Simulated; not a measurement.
# Se6Al4, r2SCAN: a self-consistent calculation at fixed positions

Program: an electronic-structure code (development build), plane waves with its own PAW datasets. The cell matches entry 2310488 of the Crystallography Open Database, at 1.025 times its volume per atom.

## Input

Lengths are in Å, energies in eV and positions fractional. Keys for the starting density, mixing and convergence are left out.

```yaml
crystal:
  lattice:
    - [0.0, 6.784746, 0.0]
    - [5.887506, -3.392373, 0.0]
    - [3.811777, 0.0, -6.318867]
  atoms:
    - { symbol: Se, position: [0.75, 0.3334, 0.0] }
    - { symbol: Se, position: [0.5834, 0.3334, 0.5] }
    - { symbol: Se, position: [0.0833, 0.0, 0.0] }
    - { symbol: Se, position: [0.9167, 0.0, 0.5] }
    - { symbol: Se, position: [0.4166, 0.6666, 0.0] }
    - { symbol: Se, position: [0.25, 0.6666, 0.5] }
    - { symbol: Al, position: [0.4583, 0.0832, 0.875] }
    - { symbol: Al, position: [0.6249, 0.0832, 0.375] }
    - { symbol: Al, position: [0.125, 0.4166, 0.875] }
    - { symbol: Al, position: [0.2916, 0.4166, 0.375] }
kpoints:
  mp_grid: { grid: [3, 4, 3], shift: [0.0, 0.0, 0.0] }
magnetization:
  spin_polarized: false
scf:
  occupations: { method: fermi_dirac, width: 0.0156 }
  lower_state_search: "off"
hamiltonian:
  pseudopotentials: { kind: paw }
  xc: r2scan
basis:
  ecutwfc: 500
```

## Result

- Free energy: -35040.0405 eV per cell, -3504.0040 eV per atom (its zero depends on the PAW datasets)
- Energy extrapolated to zero smearing: -35040.0405 eV per cell
- Valence electrons: 108
- k-points at the start of the run: 19
- Spin: not polarised

Electrons near each atom are the smooth valence density's integral over a sphere (radii in Å: Se 1.40, Al 1.40). The spheres may overlap, only waves up to 11 Å⁻¹ are summed, and the values aren't ionic charges.

| Atom | Electrons |
|---|---|
| Se 1 | 15.23 |
| Se 2 | 15.23 |
| Se 3 | 15.09 |
| Se 4 | 15.09 |
| Se 5 | 15.23 |
| Se 6 | 15.23 |
| Al 7 | 2.24 |
| Al 8 | 2.24 |
| Al 9 | 2.23 |
| Al 10 | 2.23 |

Long-wave Fourier components of the smooth valence density, as its integral over the cell times exp(-iG·r), in electrons:

| h k l | d, Å | Re | Im |
|---|---|---|---|
| 1 0 0 | 5.629 | -1.79 | -2.12 |
| 1 -1 0 | 5.629 | -1.79 | 2.12 |
| 0 1 0 | 5.041 | 0.30 | -3.04 |
| 1 0 1 | 4.976 | 1.45 | -0.21 |
| 1 -1 -1 | 4.976 | -1.45 | -0.21 |
| 1 0 -1 | 3.706 | -0.05 | -0.84 |
| 1 -1 1 | 3.706 | 0.05 | -0.84 |
| 0 1 2 | 3.660 | 1.59 | -0.02 |
| 1 1 1 | 3.397 | -0.02 | -36.8 |
| 1 -2 -1 | 3.397 | 0.02 | -36.8 |
| 2 -1 0 | 3.392 | 36.8 | 0.00 |
| 1 0 2 | 3.173 | 0.44 | -0.56 |
| 1 -1 -2 | 3.173 | 0.44 | 0.56 |
| 0 0 2 | 3.159 | 67.9 | 2.24 |

This state isn't known to be the ground state.
